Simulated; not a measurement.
# CrI2NLi6, r2SCAN with spin-orbit coupling: a self-consistent calculation at fixed positions

Program: an electronic-structure code (development build), plane waves with its own PAW datasets. The cell is a known structure type with other elements put in, at an estimated volume. It was generated, and needn't be a real material.

## Input

Lengths are in Å, energies in eV and positions fractional. Keys for the starting density, mixing and convergence are left out.

```yaml
crystal:
  lattice:
    - [0.0, 4.531103, 4.531103]
    - [4.531103, 0.0, 4.531103]
    - [4.531103, 4.531103, 0.0]
  atoms:
    - { symbol: Cr, position: [0.0, 0.0, 0.0] }
    - { symbol: I, position: [0.75, 0.75, 0.75] }
    - { symbol: I, position: [0.25, 0.25, 0.25] }
    - { symbol: "N", position: [0.5, 0.5, 0.5] }
    - { symbol: Li, position: [0.6834, 0.3166, 0.6834] }
    - { symbol: Li, position: [0.6834, 0.3166, 0.3166] }
    - { symbol: Li, position: [0.3166, 0.6834, 0.3166] }
    - { symbol: Li, position: [0.3166, 0.6834, 0.6834] }
    - { symbol: Li, position: [0.6834, 0.6834, 0.3166] }
    - { symbol: Li, position: [0.3166, 0.3166, 0.6834] }
kpoints:
  mp_grid: { grid: [4, 4, 4], shift: [0.0, 0.0, 0.0] }
magnetization:
  noncollinear: true
  spin_orbit: true
scf:
  occupations: { method: fermi_dirac }
hamiltonian:
  pseudopotentials: { kind: paw_fr }
  xc: r2scan
basis:
  ecutwfc: 500
```

## Result

- Free energy: -20027.4726 eV per cell, -2002.7473 eV per atom (its zero depends on the PAW datasets)
- Energy extrapolated to zero smearing: -20027.3470 eV per cell
- Valence electrons: 71
- k-points at the start of the run: 8
- Spin: spinor wavefunctions, with every site's spin moment under 0.01 μB

Electrons near each atom are the smooth valence density's integral over a sphere (radii in Å: Cr 1.40, I 1.40, N 1.02, Li 1.40). The spheres may overlap, only waves up to 11 Å⁻¹ are summed, and the values aren't ionic charges.

| Atom | Electrons |
|---|---|
| Cr 1 | 12.85 |
| I 2 | 15.09 |
| I 3 | 15.09 |
| N 4 | 5.26 |
| Li 5 | 3.69 |
| Li 6 | 3.69 |
| Li 7 | 3.69 |
| Li 8 | 3.69 |
| Li 9 | 3.69 |
| Li 10 | 3.69 |

Long-wave Fourier components of the smooth valence density, as its integral over the cell times exp(-iG·r), in electrons:

| h k l | d, Å | Re | Im |
|---|---|---|---|
| 0 0 1 | 5.232 | 1.36 | 0.00 |
| 0 1 0 | 5.232 | 1.36 | 0.00 |
| 1 0 0 | 5.232 | 1.36 | 0.00 |
| 1 1 1 | 5.232 | 1.36 | 0.00 |
| 0 1 1 | 4.531 | -4.24 | 0.00 |
| 1 0 1 | 4.531 | -4.24 | 0.00 |
| 1 1 0 | 4.531 | -4.24 | 0.00 |
| 0 1 -1 | 3.204 | 33.9 | 0.00 |
| 1 0 -1 | 3.204 | 33.9 | 0.00 |
| 1 1 2 | 3.204 | 33.9 | 0.00 |
| 1 2 1 | 3.204 | 33.9 | 0.00 |
| 1 -1 0 | 3.204 | 33.9 | 0.00 |
| 2 1 1 | 3.204 | 33.9 | 0.00 |
| 0 1 2 | 2.732 | 5.79 | 0.00 |

A later search on this cell and these settings reached a state 393 meV per atom lower, so the state above isn't the ground state.
